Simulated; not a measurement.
# N4Ta4, PBE: a self-consistent calculation at fixed positions

Program: an electronic-structure code (development build), plane waves with its own PAW datasets. The cell is a known structure type with other elements put in, then strained and with its atoms displaced. It was generated, and needn't be a real material.

## Input

Lengths are in Å, energies in eV and positions fractional. Keys for the starting density, mixing and convergence are left out.

```yaml
crystal:
  lattice:
    - [4.260079, 0.006203, -0.006573]
    - [0.006203, 4.210537, 0.055828]
    - [-0.006573, 0.055828, 4.157097]
  atoms:
    - { symbol: "N", position: [0.495367, 0.974063, 0.011478] }
    - { symbol: "N", position: [0.97376, 0.004556, 0.466512] }
    - { symbol: "N", position: [0.982956, 0.512635, 0.011137] }
    - { symbol: "N", position: [0.490801, 0.46893, 0.523169] }
    - { symbol: Ta, position: [0.999809, 0.020791, 0.003112] }
    - { symbol: Ta, position: [0.002244, 0.499393, 0.516761] }
    - { symbol: Ta, position: [0.500895, 0.485071, 0.023416] }
    - { symbol: Ta, position: [0.521318, 0.020732, 0.498875] }
kpoints:
  mp_grid: { grid: [4, 4, 4], shift: [0.5, 0.5, 0.5] }
magnetization:
  spin_polarized: false
scf:
  occupations: { method: fermi_dirac }
  lower_state_search: "off"
hamiltonian:
  pseudopotentials: { kind: paw }
  xc: pbe
basis:
  ecutwfc: 420
```

## Result

- Free energy: -41268.4700 eV per cell, -5158.5588 eV per atom (its zero depends on the PAW datasets)
- Energy extrapolated to zero smearing: -41268.4095 eV per cell
- Valence electrons: 72
- k-points at the start of the run: 32
- Spin: not polarised

Electrons near each atom are the smooth valence density's integral over a sphere (radii in Å: N 1.02, Ta 1.40). The spheres may overlap, only waves up to 11 Å⁻¹ are summed, and the values aren't ionic charges.

| Atom | Electrons |
|---|---|
| N 1 | 5.35 |
| N 2 | 5.44 |
| N 3 | 5.37 |
| N 4 | 5.43 |
| Ta 5 | 12.30 |
| Ta 6 | 12.21 |
| Ta 7 | 12.25 |
| Ta 8 | 12.47 |

Long-wave Fourier components of the smooth valence density, as its integral over the cell times exp(-iG·r), in electrons:

| h k l | d, Å | Re | Im |
|---|---|---|---|
| 1 0 0 | 4.260 | 0.01 | 1.92 |
| 0 1 0 | 4.209 | -0.08 | -3.20 |
| 0 0 1 | 4.156 | 0.07 | -1.45 |
| 1 1 0 | 2.999 | 0.08 | 2.14 |
| 0 1 1 | 2.998 | 0.03 | -0.13 |
| 1 -1 0 | 2.990 | -0.10 | 0.38 |
| 1 0 -1 | 2.980 | -0.08 | -1.26 |
| 1 0 1 | 2.970 | 0.31 | -0.43 |
| 0 1 -1 | 2.919 | -0.03 | 2.08 |
| 1 -1 -1 | 2.452 | 8.89 | 0.88 |
| 1 1 1 | 2.451 | 8.82 | -4.49 |
| 1 1 -1 | 2.413 | 8.49 | -2.17 |
| 1 -1 1 | 2.403 | 8.65 | -1.32 |
| 2 0 0 | 2.130 | 24.9 | 0.47 |

This state isn't known to be the ground state.
